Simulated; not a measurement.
# Pr2Pt4, r2SCAN: a self-consistent calculation at fixed positions

Program: an electronic-structure code (development build), plane waves with its own PAW datasets. The cell is strained, with displaced atoms. It was generated, and needn't be a real material.

## Input

Lengths are in Å, energies in eV and positions fractional. Keys for the starting density, mixing and convergence are left out.

```yaml
crystal:
  lattice:
    - [0.039429, 3.926956, 3.68387]
    - [3.818297, -0.070127, 3.793426]
    - [3.767766, 3.985981, -0.019596]
  atoms:
    - { symbol: Pr, position: [0.043313, 0.99183, 0.004149], spin: 2.0 }
    - { symbol: Pr, position: [0.250907, 0.222249, 0.257343], spin: 2.0 }
    - { symbol: Pt, position: [0.661108, 0.622193, 0.583059], spin: 0.0 }
    - { symbol: Pt, position: [0.118345, 0.598862, 0.635822], spin: 0.0 }
    - { symbol: Pt, position: [0.612817, 0.619466, 0.104951], spin: 0.0 }
    - { symbol: Pt, position: [0.671474, 0.047987, 0.649854], spin: 0.0 }
kpoints:
  mp_grid: { grid: [4, 4, 4], shift: [0.5, 0.5, 0.5] }
magnetization:
  spin_polarized: true
scf:
  occupations: { method: fermi_dirac }
hamiltonian:
  pseudopotentials: { kind: paw }
  xc: r2scan
basis:
  ecutwfc: 500
```

## Result

- Free energy: -64049.9428 eV per cell, -10674.9905 eV per atom (its zero depends on the PAW datasets)
- Energy extrapolated to zero smearing: -64049.8578 eV per cell
- Valence electrons: 98
- k-points at the start of the run: 32
- Spin: collinear
- Total spin moment of the cell: about 4.5 μB

Electrons near each atom are the smooth valence density's integral over a sphere (radii in Å: Pr 1.40, Pt 1.40). The spheres may overlap, only waves up to 11 Å⁻¹ are summed, and the values aren't ionic charges. The spin moments are the program's own, from other spheres that don't overlap.

| Atom | Electrons | Spin moment, μB |
|---|---|---|
| Pr 1 | 10.59 | 2.17 |
| Pr 2 | 10.55 | 2.18 |
| Pt 3 | 17.23 | -0.05 |
| Pt 4 | 17.31 | -0.05 |
| Pt 5 | 17.29 | -0.06 |
| Pt 6 | 17.37 | -0.06 |

Long-wave Fourier components of the smooth valence density, as its integral over the cell times exp(-iG·r), in electrons:

| h k l | d, Å | Re | Im |
|---|---|---|---|
| 0 1 0 | 4.515 | -8.60 | 15.6 |
| 0 0 1 | 4.433 | -10.6 | 11.7 |
| 1 1 1 | 4.409 | -8.91 | -16.8 |
| 1 0 0 | 4.345 | -6.40 | 13.2 |
| 1 0 1 | 3.990 | -7.99 | -0.87 |
| 0 1 1 | 3.772 | -1.28 | -1.06 |
| 1 1 0 | 3.746 | -6.41 | -3.00 |
| 0 1 -1 | 2.778 | 11.2 | -3.74 |
| 1 -1 0 | 2.744 | 12.0 | 3.79 |
| 1 1 2 | 2.738 | 10.5 | -8.15 |
| 1 2 1 | 2.691 | 9.56 | 0.46 |
| 2 1 1 | 2.687 | 8.17 | -1.31 |
| 1 0 -1 | 2.627 | 7.72 | -7.28 |
| 1 -1 1 | 2.409 | 7.16 | -19.7 |

This state isn't known to be the ground state. An open f shell has many self-consistent states, and a run often ends in a higher one.
